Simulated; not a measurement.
# PdAl2Sn2, PBE: a self-consistent calculation at fixed positions

Program: an electronic-structure code (development build), plane waves with its own PAW datasets. The cell is a known structure type with other elements put in, then strained and with its atoms displaced. It was generated, and needn't be a real material.

## Input

Lengths are in Å, energies in eV and positions fractional. Keys for the starting density, mixing and convergence are left out.

```yaml
crystal:
  lattice:
    - [4.334028, -0.015268, -0.087775]
    - [-2.180236, 3.735499, 0.116996]
    - [-0.15085, 0.145082, 7.630868]
  atoms:
    - { symbol: Pd, position: [0.987453, 0.996835, 0.00519] }
    - { symbol: Al, position: [0.320924, 0.652328, 0.620583] }
    - { symbol: Al, position: [0.664133, 0.340934, 0.372814] }
    - { symbol: Sn, position: [0.33915, 0.671307, 0.262122] }
    - { symbol: Sn, position: [0.664624, 0.322594, 0.733946] }
kpoints:
  mp_grid: { grid: [5, 5, 3], shift: [0.0, 0.0, 0.5] }
magnetization:
  spin_polarized: false
scf:
  occupations: { method: fermi_dirac }
  lower_state_search: "off"
hamiltonian:
  pseudopotentials: { kind: paw }
  xc: pbe
basis:
  ecutwfc: 420
```

## Result

- Free energy: -20094.5840 eV per cell, -4018.9168 eV per atom (its zero depends on the PAW datasets)
- Energy extrapolated to zero smearing: -20094.5555 eV per cell
- Valence electrons: 52
- k-points at the start of the run: 38
- Spin: not polarised

Electrons near each atom are the smooth valence density's integral over a sphere (radii in Å: Pd 1.40, Al 1.40, Sn 1.40). The spheres may overlap, only waves up to 11 Å⁻¹ are summed, and the values aren't ionic charges.

| Atom | Electrons |
|---|---|
| Pd 1 | 16.94 |
| Al 2 | 2.10 |
| Al 3 | 2.10 |
| Sn 4 | 12.38 |
| Sn 5 | 12.36 |

Long-wave Fourier components of the smooth valence density, as its integral over the cell times exp(-iG·r), in electrons:

| h k l | d, Å | Re | Im |
|---|---|---|---|
| 0 0 1 | 7.622 | 11.2 | -0.64 |
| 0 0 2 | 3.811 | -5.50 | -1.37 |
| 1 -1 0 | 3.754 | 2.52 | 1.09 |
| 1 0 0 | 3.735 | 2.47 | 1.14 |
| 0 1 0 | 3.726 | 3.57 | 0.08 |
| 1 -1 -1 | 3.442 | -0.27 | 1.83 |
| 0 1 1 | 3.399 | 29.1 | 0.35 |
| 1 0 -1 | 3.374 | 28.3 | 1.01 |
| 1 0 1 | 3.334 | -0.29 | 0.68 |
| 1 -1 1 | 3.298 | 27.9 | 0.01 |
| 0 1 -1 | 3.298 | -1.01 | 0.56 |
| 1 -1 -2 | 2.750 | 20.2 | 0.80 |
| 0 1 2 | 2.717 | 15.4 | -0.28 |
| 1 0 -2 | 2.688 | 16.1 | 1.35 |

This state isn't known to be the ground state.
